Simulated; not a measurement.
# Sm2O2, PBE +U: a self-consistent calculation at fixed positions

Program: an electronic-structure code (development build), plane waves with its own PAW datasets. The cell is a known structure type with other elements put in, at an estimated volume. It was generated, and needn't be a real material.

## Input

Lengths are in Å, energies in eV and positions fractional. Keys for the starting density, mixing and convergence are left out.

```yaml
crystal:
  lattice:
    - [5.19879425, 2.59939713, 2.59939713]
    - [2.59939713, 5.19879425, 2.59939713]
    - [2.59939713, 2.59939713, 5.19879425]
  symmetry: { detect: false, time_reversal: true }
  atoms:
    - { symbol: Sm, position: [0.0, 0.0, 0.0], spin: 6.0 }
    - { symbol: Sm, position: [0.5, 0.5, 0.5], spin: 6.0 }
    - { symbol: O, position: [0.25, 0.25, 0.25] }
    - { symbol: O, position: [0.75, 0.75, 0.75] }
kpoints:
  mp_grid: { grid: [6, 6, 6], shift: [0.0, 0.0, 0.0] }
magnetization:
  spin_polarized: true
scf:
  occupations: { method: fermi_dirac, width: 0.0394 }
hamiltonian:
  pseudopotentials: { kind: paw }
  xc: pbe
  hubbard:
    projectors: all-electron-ortho-atomic
    sites: [{ species: Sm, l: f, u_eff: 4.81 }]
basis:
  ecutwfc: 420
```

## Result

- Free energy: -17628.7640 eV per cell, -4407.1910 eV per atom (its zero depends on the PAW datasets)
- Energy extrapolated to zero smearing: -17628.7627 eV per cell
- Valence electrons: 44
- k-points at the start of the run: 112
- Spin: collinear
- Total spin moment of the cell: about 12.0 μB

Electrons near each atom are the smooth valence density's integral over a sphere (radii in Å: Sm 1.40, O 0.95). The spheres may overlap, only waves up to 11 Å⁻¹ are summed, and the values aren't ionic charges. The spin moments are the program's own, from other spheres that don't overlap.

| Atom | Electrons | Spin moment, μB |
|---|---|---|
| Sm 1 | 13.86 | 5.73 |
| Sm 2 | 13.87 | 5.73 |
| O 3 | 5.61 | -0.08 |
| O 4 | 5.61 | -0.08 |

Long-wave Fourier components of the smooth valence density, as its integral over the cell times exp(-iG·r), in electrons:

| h k l | d, Å | Re | Im |
|---|---|---|---|
| 2 2 2 | 3.002 | 8.65 | 0.00 |
| 0 1 1 | 3.002 | 8.67 | 0.00 |
| 1 0 1 | 3.002 | 8.65 | 0.00 |
| 1 1 0 | 3.002 | 8.67 | 0.00 |
| 1 1 2 | 2.599 | 23.6 | 0.00 |
| 2 1 1 | 2.599 | 23.6 | 0.00 |
| 1 2 1 | 2.599 | 23.6 | 0.00 |
| 2 1 2 | 2.385 | 0.02 | 0.00 |
| 3 3 3 | 2.001 | -0.04 | 0.00 |
| 3 2 3 | 1.838 | 14.2 | 0.00 |
| 2 3 3 | 1.838 | 14.1 | 0.00 |
| 3 3 2 | 1.838 | 14.1 | 0.00 |
| 0 1 -1 | 1.838 | 14.1 | 0.00 |
| 1 -1 0 | 1.838 | 14.1 | 0.00 |

This state isn't known to be the ground state. An open f shell has many self-consistent states, and a run often ends in a higher one.
